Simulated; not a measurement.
# Y2N2, PBE: a self-consistent calculation at fixed positions

Program: an electronic-structure code (development build), plane waves with its own PAW datasets. The cell is strained, with displaced atoms. It was generated, and needn't be a real material.

## Input

Lengths are in Å, energies in eV and positions fractional. Keys for the starting density, mixing and convergence are left out.

```yaml
crystal:
  lattice:
    - [-2.450832, -0.044128, 2.488143]
    - [2.475512, 0.004913, 2.512824]
    - [0.049041, 4.972585, -0.039215]
  atoms:
    - { symbol: "Y", position: [0.03634, 0.966369, 0.985522] }
    - { symbol: "Y", position: [0.473677, 0.506288, 0.471828] }
    - { symbol: "N", position: [0.002906, 0.034707, 0.460039] }
    - { symbol: "N", position: [0.474995, 0.49766, 0.980576] }
kpoints:
  mp_grid: { grid: [5, 5, 4], shift: [0.0, 0.5, 0.5] }
magnetization:
  spin_polarized: false
scf:
  occupations: { method: fermi_dirac }
  lower_state_search: "off"
hamiltonian:
  pseudopotentials: { kind: paw }
  xc: pbe
basis:
  ecutwfc: 420
```

## Result

- Free energy: -8471.8627 eV per cell, -2117.9657 eV per atom (its zero depends on the PAW datasets)
- Energy extrapolated to zero smearing: -8471.8626 eV per cell
- Valence electrons: 32
- k-points at the start of the run: 50
- Spin: not polarised

Electrons near each atom are the smooth valence density's integral over a sphere (radii in Å: Y 1.40, N 1.02). The spheres may overlap, only waves up to 11 Å⁻¹ are summed, and the values aren't ionic charges.

| Atom | Electrons |
|---|---|
| Y 1 | 9.04 |
| Y 2 | 8.99 |
| N 3 | 4.80 |
| N 4 | 4.82 |

Long-wave Fourier components of the smooth valence density, as its integral over the cell times exp(-iG·r), in electrons:

| h k l | d, Å | Re | Im |
|---|---|---|---|
| 0 0 1 | 4.971 | 0.22 | -1.28 |
| 0 1 0 | 3.527 | -0.23 | 0.63 |
| 1 0 0 | 3.491 | -0.02 | -3.14 |
| 1 0 -1 | 2.892 | 3.17 | -0.86 |
| 0 1 1 | 2.881 | 3.04 | 1.63 |
| 0 1 -1 | 2.872 | 3.50 | 1.44 |
| 1 0 1 | 2.824 | 3.08 | -0.72 |
| 1 1 0 | 2.500 | 14.1 | 0.25 |
| 0 0 2 | 2.486 | 13.4 | 4.32 |
| 1 -1 0 | 2.463 | 13.4 | 0.12 |
| 1 1 -1 | 2.248 | 0.30 | 1.12 |
| 1 -1 -1 | 2.224 | -0.48 | -1.63 |
| 1 1 1 | 2.220 | 0.06 | -0.06 |
| 1 -1 1 | 2.189 | 0.18 | -2.78 |

This state isn't known to be the ground state.
